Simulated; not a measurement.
# Co2O6Sr2, PBE +U: a self-consistent calculation at fixed positions

Program: an electronic-structure code (development build), plane waves with its own PAW datasets. The cell is a known structure type with other elements put in, at an estimated volume. It was generated, and needn't be a real material.

## Input

Lengths are in Å, energies in eV and positions fractional. Keys for the starting density, mixing and convergence are left out.

```yaml
crystal:
  lattice:
    - [3.76365011, 0.0, 0.0]
    - [0.0, 3.76365011, 0.0]
    - [0.0, 0.0, 7.52730022]
  symmetry: { detect: false, time_reversal: true }
  atoms:
    - { symbol: Co, position: [0.0, 0.0, 0.0], spin: 5.0 }
    - { symbol: Co, position: [0.0, 0.0, 0.5], spin: 5.0 }
    - { symbol: O, position: [0.5, 0.0, 0.0] }
    - { symbol: O, position: [0.5, 0.0, 0.5] }
    - { symbol: O, position: [0.0, 0.5, 0.0] }
    - { symbol: O, position: [0.0, 0.5, 0.5] }
    - { symbol: O, position: [0.0, 0.0, 0.25] }
    - { symbol: O, position: [0.0, 0.0, 0.75] }
    - { symbol: Sr, position: [0.5, 0.5, 0.25] }
    - { symbol: Sr, position: [0.5, 0.5, 0.75] }
kpoints:
  mp_grid: { grid: [5, 5, 3], shift: [0.5, 0.5, 0.0] }
magnetization:
  spin_polarized: true
scf:
  occupations: { method: fermi_dirac, width: 0.0163 }
hamiltonian:
  pseudopotentials: { kind: paw }
  xc: pbe
  hubbard:
    projectors: all-electron-ortho-atomic
    sites: [{ species: Co, l: d, u_eff: 6.93 }]
basis:
  ecutwfc: 420
```

## Result

- Free energy: -20739.0998 eV per cell, -2073.9100 eV per atom (its zero depends on the PAW datasets)
- Energy extrapolated to zero smearing: -20739.0977 eV per cell
- Valence electrons: 90
- k-points at the start of the run: 38
- Spin: collinear
- Total spin moment of the cell: about 2.0 μB

Electrons near each atom are the smooth valence density's integral over a sphere (radii in Å: Co 1.39, O 0.95, Sr 1.40). The spheres may overlap, only waves up to 11 Å⁻¹ are summed, and the values aren't ionic charges. The spin moments are the program's own, from other spheres that don't overlap.

| Atom | Electrons | Spin moment, μB |
|---|---|---|
| Co 1 | 18.02 | 1.95 |
| Co 2 | 18.02 | 1.95 |
| O 3 | 5.67 | -0.35 |
| O 4 | 5.67 | -0.35 |
| O 5 | 5.67 | -0.35 |
| O 6 | 5.67 | -0.35 |
| O 7 | 5.67 | -0.34 |
| O 8 | 5.67 | -0.34 |
| Sr 9 | 8.14 | 0.01 |
| Sr 10 | 8.14 | 0.01 |

Long-wave Fourier components of the smooth valence density, as its integral over the cell times exp(-iG·r), in electrons:

| h k l | d, Å | Re | Im |
|---|---|---|---|
| 0 0 2 | 3.764 | 25.4 | 0.00 |
| 0 1 0 | 3.764 | 25.4 | 0.00 |
| 1 0 0 | 3.764 | 25.4 | 0.00 |
| 1 0 1 | 3.366 | 0.03 | 0.00 |
| 1 0 -1 | 3.366 | -0.03 | 0.00 |
| 0 1 2 | 2.661 | 22.8 | 0.00 |
| 0 1 -2 | 2.661 | 23.0 | 0.00 |
| 1 0 2 | 2.661 | 22.9 | 0.00 |
| 1 0 -2 | 2.661 | 22.9 | 0.00 |
| 1 1 0 | 2.661 | 22.9 | 0.00 |
| 1 -1 0 | 2.661 | 22.9 | 0.00 |
| 1 1 1 | 2.509 | -0.04 | 0.00 |
| 1 1 -1 | 2.509 | -0.07 | 0.00 |
| 1 -1 1 | 2.509 | 0.07 | 0.00 |

This state isn't known to be the ground state.
